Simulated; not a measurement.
# O2HgSr2, PBE: a self-consistent calculation at fixed positions

Program: an electronic-structure code (development build), plane waves with its own PAW datasets. The cell is a known structure type with other elements put in, at an estimated volume. It was generated, and needn't be a real material.

## Input

Lengths are in Å, energies in eV and positions fractional. Keys for the starting density, mixing and convergence are left out.

```yaml
crystal:
  lattice:
    - [0.0, 4.050091, 0.0]
    - [4.050091, 0.0, 0.0]
    - [2.025046, 2.025046, -6.754807]
  atoms:
    - { symbol: O, position: [0.136, 0.136, 0.728] }
    - { symbol: O, position: [0.864, 0.864, 0.272] }
    - { symbol: Hg, position: [0.0, 0.0, 0.0] }
    - { symbol: Sr, position: [0.343, 0.343, 0.314] }
    - { symbol: Sr, position: [0.657, 0.657, 0.686] }
kpoints:
  mp_grid: { grid: [5, 5, 3], shift: [0.0, 0.0, 0.5] }
magnetization:
  spin_polarized: false
scf:
  occupations: { method: fermi_dirac, width: 0.0814 }
  lower_state_search: "off"
hamiltonian:
  pseudopotentials: { kind: paw }
  xc: pbe
basis:
  ecutwfc: 420
```

## Result

- Free energy: -22037.2582 eV per cell, -4407.4516 eV per atom (its zero depends on the PAW datasets)
- Energy extrapolated to zero smearing: -22037.2446 eV per cell
- Valence electrons: 52
- k-points at the start of the run: 24
- Spin: not polarised

Electrons near each atom are the smooth valence density's integral over a sphere (radii in Å: O 0.95, Hg 1.40, Sr 1.40). The spheres may overlap, only waves up to 11 Å⁻¹ are summed, and the values aren't ionic charges.

| Atom | Electrons |
|---|---|
| O 1 | 5.70 |
| O 2 | 5.70 |
| Hg 3 | 19.34 |
| Sr 4 | 8.01 |
| Sr 5 | 8.01 |

Long-wave Fourier components of the smooth valence density, as its integral over the cell times exp(-iG·r), in electrons:

| h k l | d, Å | Re | Im |
|---|---|---|---|
| 0 0 1 | 6.755 | 10.1 | 0.00 |
| 0 1 0 | 3.880 | 14.9 | 0.00 |
| 1 0 0 | 3.880 | 14.9 | 0.00 |
| 0 1 1 | 3.880 | 14.9 | 0.00 |
| 1 0 1 | 3.880 | 14.9 | 0.00 |
| 0 0 2 | 3.377 | -2.74 | 0.00 |
| 0 1 2 | 3.011 | 13.9 | 0.00 |
| 0 1 -1 | 3.011 | 13.9 | 0.00 |
| 1 0 2 | 3.011 | 13.9 | 0.00 |
| 1 0 -1 | 3.011 | 13.9 | 0.00 |
| 1 1 1 | 2.864 | 29.4 | 0.00 |
| 1 -1 0 | 2.864 | 29.4 | 0.00 |
| 1 1 0 | 2.637 | 6.69 | 0.00 |
| 1 -1 1 | 2.637 | 6.69 | 0.00 |

This state isn't known to be the ground state.
